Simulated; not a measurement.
# Se4Cm2, PBE: a self-consistent calculation at fixed positions

Program: an electronic-structure code (development build), plane waves with its own PAW datasets. The cell matches entry 9008340 of the Crystallography Open Database, at 1.032 times its volume per atom.

## Input

Lengths are in Å, energies in eV and positions fractional. Keys for the starting density, mixing and convergence are left out.

```yaml
crystal:
  lattice:
    - [4.13875897, 0.0, 0.0]
    - [0.0, 4.13875897, 0.0]
    - [0.0, 0.0, 8.45636567]
  atoms:
    - { symbol: Se, position: [0.0, 0.0, 0.0] }
    - { symbol: Se, position: [0.5, 0.5, 0.0] }
    - { symbol: Se, position: [0.5, 0.0, 0.63] }
    - { symbol: Se, position: [0.0, 0.5, 0.37] }
    - { symbol: Cm, position: [0.5, 0.0, 0.27], spin: 7.0 }
    - { symbol: Cm, position: [0.0, 0.5, 0.73], spin: 7.0 }
kpoints:
  mp_grid: { grid: [4, 4, 2], shift: [0.5, 0.5, 0.5] }
magnetization:
  spin_polarized: true
scf:
  occupations: { method: fermi_dirac }
hamiltonian:
  pseudopotentials: { kind: paw }
  xc: pbe
basis:
  ecutwfc: 420
```

## Result

- Free energy: -54273.7979 eV per cell, -9045.6330 eV per atom (its zero depends on the PAW datasets)
- Energy extrapolated to zero smearing: -54273.7762 eV per cell
- Valence electrons: 100
- k-points at the start of the run: 3
- Spin: collinear
- Total spin moment of the cell: about 13.5 μB

Electrons near each atom are the smooth valence density's integral over a sphere (radii in Å: Se 1.40, Cm 1.40). The spheres may overlap, only waves up to 11 Å⁻¹ are summed, and the values aren't ionic charges. The spin moments are the program's own, from other spheres that don't overlap.

| Atom | Electrons | Spin moment, μB |
|---|---|---|
| Se 1 | 14.95 | -0.12 |
| Se 2 | 14.95 | -0.12 |
| Se 3 | 15.08 | -0.02 |
| Se 4 | 15.08 | -0.02 |
| Cm 5 | 15.33 | 6.70 |
| Cm 6 | 15.33 | 6.70 |

Long-wave Fourier components of the smooth valence density, as its integral over the cell times exp(-iG·r), in electrons:

| h k l | d, Å | Re | Im |
|---|---|---|---|
| 0 0 1 | 8.456 | 5.38 | 0.00 |
| 0 0 2 | 4.228 | -0.12 | 0.00 |
| 0 1 1 | 3.717 | 0.00 | -4.83 |
| 0 1 -1 | 3.717 | 0.00 | 4.83 |
| 1 0 1 | 3.717 | 0.00 | 4.83 |
| 1 0 -1 | 3.717 | 0.00 | -4.83 |
| 0 1 2 | 2.958 | 0.00 | -17.0 |
| 0 1 -2 | 2.958 | 0.00 | 17.0 |
| 1 0 2 | 2.958 | 0.00 | 17.0 |
| 1 0 -2 | 2.958 | 0.00 | -17.0 |
| 1 1 0 | 2.926 | -18.7 | 0.00 |
| 1 -1 0 | 2.926 | -18.7 | 0.00 |
| 0 0 3 | 2.819 | 43.3 | 0.00 |
| 1 1 1 | 2.766 | 36.9 | 0.00 |

This state isn't known to be the ground state. An open f shell has many self-consistent states, and a run often ends in a higher one.
